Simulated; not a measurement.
# K2Cr2F12Cs4, PBE: a self-consistent calculation at fixed positions

Program: an electronic-structure code (development build), plane waves with its own PAW datasets. The cell is strained, with displaced atoms. It was generated, and needn't be a real material.

## Input

Lengths are in Å, energies in eV and positions fractional. Keys for the starting density, mixing and convergence are left out.

```yaml
crystal:
  lattice:
    - [-4.323165, -0.05689, 4.227129]
    - [4.681269, 0.018241, 4.585234]
    - [0.075131, 8.870123, -0.038649]
  atoms:
    - { symbol: K, position: [0.987257, 0.998493, 0.507664] }
    - { symbol: K, position: [0.501707, 0.503626, 0.017161] }
    - { symbol: Cr, position: [0.016631, 0.010282, 0.998437] }
    - { symbol: Cr, position: [0.522853, 0.515352, 0.503314] }
    - { symbol: F, position: [0.309884, 0.685089, 0.502162] }
    - { symbol: F, position: [0.785684, 0.190111, 0.007249] }
    - { symbol: F, position: [0.013175, 0.985838, 0.231037] }
    - { symbol: F, position: [0.489508, 0.514939, 0.715929] }
    - { symbol: F, position: [0.203116, 0.812556, 0.99717] }
    - { symbol: F, position: [0.708989, 0.281361, 0.486989] }
    - { symbol: F, position: [0.986469, 0.01909, 0.776943] }
    - { symbol: F, position: [0.506484, 0.517993, 0.300979] }
    - { symbol: F, position: [0.203005, 0.218495, 0.990289] }
    - { symbol: F, position: [0.712548, 0.716432, 0.511801] }
    - { symbol: F, position: [0.288381, 0.291139, 0.48823] }
    - { symbol: F, position: [0.76803, 0.768864, 0.990035] }
    - { symbol: Cs, position: [0.011451, 0.502212, 0.253122] }
    - { symbol: Cs, position: [0.490575, 0.015263, 0.741302] }
    - { symbol: Cs, position: [0.973016, 0.499861, 0.752409] }
    - { symbol: Cs, position: [0.512909, 0.987969, 0.231803] }
kpoints:
  mp_grid: { grid: [3, 3, 2], shift: [0.5, 0.0, 0.5] }
magnetization:
  spin_polarized: false
scf:
  occupations: { method: gaussian, width: 0.1205 }
  lower_state_search: "off"
hamiltonian:
  pseudopotentials: { kind: paw }
  xc: pbe
basis:
  ecutwfc: 420
```

## Result

- Free energy: -42231.1514 eV per cell, -2111.5576 eV per atom (its zero depends on the PAW datasets)
- Energy extrapolated to zero smearing: -42230.9608 eV per cell
- Valence electrons: 166
- k-points at the start of the run: 9
- Spin: not polarised

Electrons near each atom are the smooth valence density's integral over a sphere (radii in Å: K 1.40, Cr 1.40, F 0.96, Cs 1.40). The spheres may overlap, only waves up to 11 Å⁻¹ are summed, and the values aren't ionic charges.

| Atom | Electrons |
|---|---|
| K 1 | 7.93 |
| K 2 | 7.91 |
| Cr 3 | 14.88 |
| Cr 4 | 15.51 |
| F 5 | 6.79 |
| F 6 | 6.74 |
| F 7 | 6.70 |
| F 8 | 6.73 |
| F 9 | 6.78 |
| F 10 | 6.72 |
| F 11 | 6.72 |
| F 12 | 6.77 |
| F 13 | 6.78 |
| F 14 | 6.80 |
| F 15 | 6.70 |
| F 16 | 6.70 |
| Cs 17 | 6.71 |
| Cs 18 | 6.71 |
| Cs 19 | 6.71 |
| Cs 20 | 6.72 |

Long-wave Fourier components of the smooth valence density, as its integral over the cell times exp(-iG·r), in electrons:

| h k l | d, Å | Re | Im |
|---|---|---|---|
| 0 0 1 | 8.869 | -1.26 | 0.30 |
| 0 1 0 | 6.551 | 0.13 | 1.41 |
| 1 0 0 | 6.044 | -1.20 | 2.46 |
| 0 1 1 | 5.283 | 29.7 | -0.77 |
| 0 1 -1 | 5.256 | 28.4 | -2.43 |
| 1 0 -1 | 5.038 | 28.3 | -3.79 |
| 1 0 1 | 4.952 | 26.2 | -2.11 |
| 1 -1 0 | 4.491 | 45.1 | 2.87 |
| 0 0 2 | 4.434 | 42.0 | 0.18 |
| 1 1 0 | 4.395 | 41.7 | -6.01 |
| 1 -1 -1 | 4.035 | -1.29 | -3.50 |
| 1 -1 1 | 3.979 | -2.14 | -0.81 |
| 1 1 -1 | 3.954 | -3.31 | -0.65 |
| 1 1 1 | 3.923 | -0.99 | -2.94 |

This state isn't known to be the ground state.
